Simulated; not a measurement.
# Nd2Mg5, PBE: a self-consistent calculation at fixed positions

Program: an electronic-structure code (development build), plane waves with its own PAW datasets. The cell is a crystal's, with a point defect. It was generated, and needn't be a real material.

## Input

Lengths are in Å, energies in eV and positions fractional. Keys for the starting density, mixing and convergence are left out.

```yaml
crystal:
  lattice:
    - [-7.493883, 3.73734, 3.684821]
    - [3.746762, -0.050911, 3.735372]
    - [3.680744, 3.589839, 0.015106]
  atoms:
    - { symbol: Nd, position: [0.00971, 0.996741, 0.994601] }
    - { symbol: Nd, position: [0.4919, 0.475943, 0.506215] }
    - { symbol: Mg, position: [0.256523, 0.741063, 0.759081] }
    - { symbol: Mg, position: [0.757793, 0.247201, 0.249098] }
    - { symbol: Mg, position: [0.633653, 0.869993, 0.884437] }
    - { symbol: Mg, position: [0.382358, 0.111307, 0.130309] }
    - { symbol: Mg, position: [0.873107, 0.624136, 0.623705] }
kpoints:
  mp_grid: { grid: [2, 4, 4], shift: [0.5, 0.5, 0.5] }
magnetization:
  spin_polarized: false
scf:
  occupations: { method: fermi_dirac }
  lower_state_search: "off"
hamiltonian:
  pseudopotentials: { kind: paw }
  xc: pbe
basis:
  ecutwfc: 420
```

## Result

- Free energy: -24277.2164 eV per cell, -3468.1738 eV per atom (its zero depends on the PAW datasets)
- Energy extrapolated to zero smearing: -24276.4884 eV per cell
- Valence electrons: 78
- k-points at the start of the run: 16
- Spin: not polarised

Electrons near each atom are the smooth valence density's integral over a sphere (radii in Å: Nd 1.40, Mg 1.40). The spheres may overlap, only waves up to 11 Å⁻¹ are summed, and the values aren't ionic charges.

| Atom | Electrons |
|---|---|
| Nd 1 | 11.50 |
| Nd 2 | 11.56 |
| Mg 3 | 8.82 |
| Mg 4 | 8.84 |
| Mg 5 | 8.93 |
| Mg 6 | 8.99 |
| Mg 7 | 8.94 |

Long-wave Fourier components of the smooth valence density, as its integral over the cell times exp(-iG·r), in electrons:

| h k l | d, Å | Re | Im |
|---|---|---|---|
| 1 0 0 | 8.584 | -6.63 | 6.01 |
| 0 1 0 | 4.500 | 5.89 | 5.25 |
| 1 -1 -1 | 4.463 | 5.06 | 4.62 |
| 0 0 1 | 4.372 | 6.39 | 5.86 |
| 1 -1 0 | 4.319 | 1.81 | -8.48 |
| 2 0 0 | 4.292 | 1.75 | 9.45 |
| 0 1 1 | 4.240 | 2.69 | -6.74 |
| 1 0 -1 | 4.217 | 1.76 | -7.82 |
| 2 -1 -1 | 3.729 | 8.48 | -1.42 |
| 1 1 0 | 3.719 | 8.37 | 0.93 |
| 1 0 1 | 3.639 | 8.27 | 0.11 |
| 2 -1 0 | 3.430 | -4.75 | -4.22 |
| 2 0 -1 | 3.385 | -5.69 | -6.72 |
| 1 1 1 | 3.367 | -5.35 | -5.91 |

This state isn't known to be the ground state.
